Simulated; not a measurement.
# Sb2P2O10, PBE: a self-consistent calculation at fixed positions

Program: an electronic-structure code (development build), plane waves with its own PAW datasets. The cell is disordered. It was generated, and needn't be a real material.

## Input

Lengths are in Å, energies in eV and positions fractional. Keys for the starting density, mixing and convergence are left out.

```yaml
crystal:
  lattice:
    - [5.316354, 0.225387, -0.240903]
    - [0.863351, 6.722463, 0.446108]
    - [-0.642111, 0.268517, 4.992229]
  atoms:
    - { symbol: Sb, position: [0.042743, 0.529929, 0.022483] }
    - { symbol: Sb, position: [0.753739, 0.014101, 0.880564] }
    - { symbol: P, position: [0.604463, 0.571016, 0.585137] }
    - { symbol: P, position: [0.744353, 0.284902, 0.290006] }
    - { symbol: O, position: [0.243902, 0.775204, 0.308187] }
    - { symbol: O, position: [0.356196, 0.872827, 0.670069] }
    - { symbol: O, position: [0.212804, 0.138206, 0.793196] }
    - { symbol: O, position: [0.167867, 0.07317, 0.182697] }
    - { symbol: O, position: [0.43885, 0.34857, 0.859505] }
    - { symbol: O, position: [0.590788, 0.705337, 0.085086] }
    - { symbol: O, position: [0.343503, 0.260275, 0.40542] }
    - { symbol: O, position: [0.991943, 0.663875, 0.514301] }
    - { symbol: O, position: [0.567131, 0.950691, 0.332718] }
    - { symbol: O, position: [0.982548, 0.965678, 0.472979] }
kpoints:
  mp_grid: { grid: [4, 3, 4], shift: [0.0, 0.0, 0.5] }
magnetization:
  spin_polarized: false
scf:
  occupations: { method: gaussian, width: 0.0122 }
  lower_state_search: "off"
hamiltonian:
  pseudopotentials: { kind: paw }
  xc: pbe
basis:
  ecutwfc: 420
```

## Result

- Free energy: -20115.1185 eV per cell, -1436.7942 eV per atom (its zero depends on the PAW datasets)
- Energy extrapolated to zero smearing: -20115.1179 eV per cell
- Valence electrons: 100
- k-points at the start of the run: 24
- Spin: not polarised

Electrons near each atom are the smooth valence density's integral over a sphere (radii in Å: Sb 1.40, P 1.39, O 0.95). The spheres may overlap, only waves up to 11 Å⁻¹ are summed, and the values aren't ionic charges.

| Atom | Electrons |
|---|---|
| Sb 1 | 12.67 |
| Sb 2 | 12.59 |
| P 3 | 3.88 |
| P 4 | 3.94 |
| O 5 | 5.27 |
| O 6 | 5.25 |
| O 7 | 5.22 |
| O 8 | 5.22 |
| O 9 | 5.35 |
| O 10 | 5.30 |
| O 11 | 5.28 |
| O 12 | 5.32 |
| O 13 | 5.24 |
| O 14 | 5.27 |

Long-wave Fourier components of the smooth valence density, as the integral over the cell of the density times exp(-iG·r), in electrons:

| h k l | d, Å | Re | Im |
|---|---|---|---|
| 0 1 0 | 6.638 | 11.9 | 4.91 |
| 1 0 0 | 5.157 | 3.05 | -5.84 |
| 0 0 1 | 4.923 | 6.14 | -1.78 |
| 1 1 0 | 4.500 | -9.23 | 7.66 |
| 0 1 1 | 4.234 | -2.24 | -1.91 |
| 1 0 -1 | 3.956 | 6.70 | 8.79 |
| 1 -1 0 | 3.748 | -1.17 | 0.15 |
| 0 1 -1 | 3.724 | -11.9 | -7.32 |
| 1 1 -1 | 3.454 | -2.07 | 2.88 |
| 1 -1 -1 | 3.346 | -0.83 | 7.60 |
| 0 2 0 | 3.319 | 10.7 | -4.96 |
| 1 0 1 | 3.264 | -1.71 | 3.86 |
| 1 1 1 | 3.203 | -13.9 | 3.50 |
| 1 2 0 | 3.063 | 14.6 | -1.89 |

This state isn't known to be the ground state.
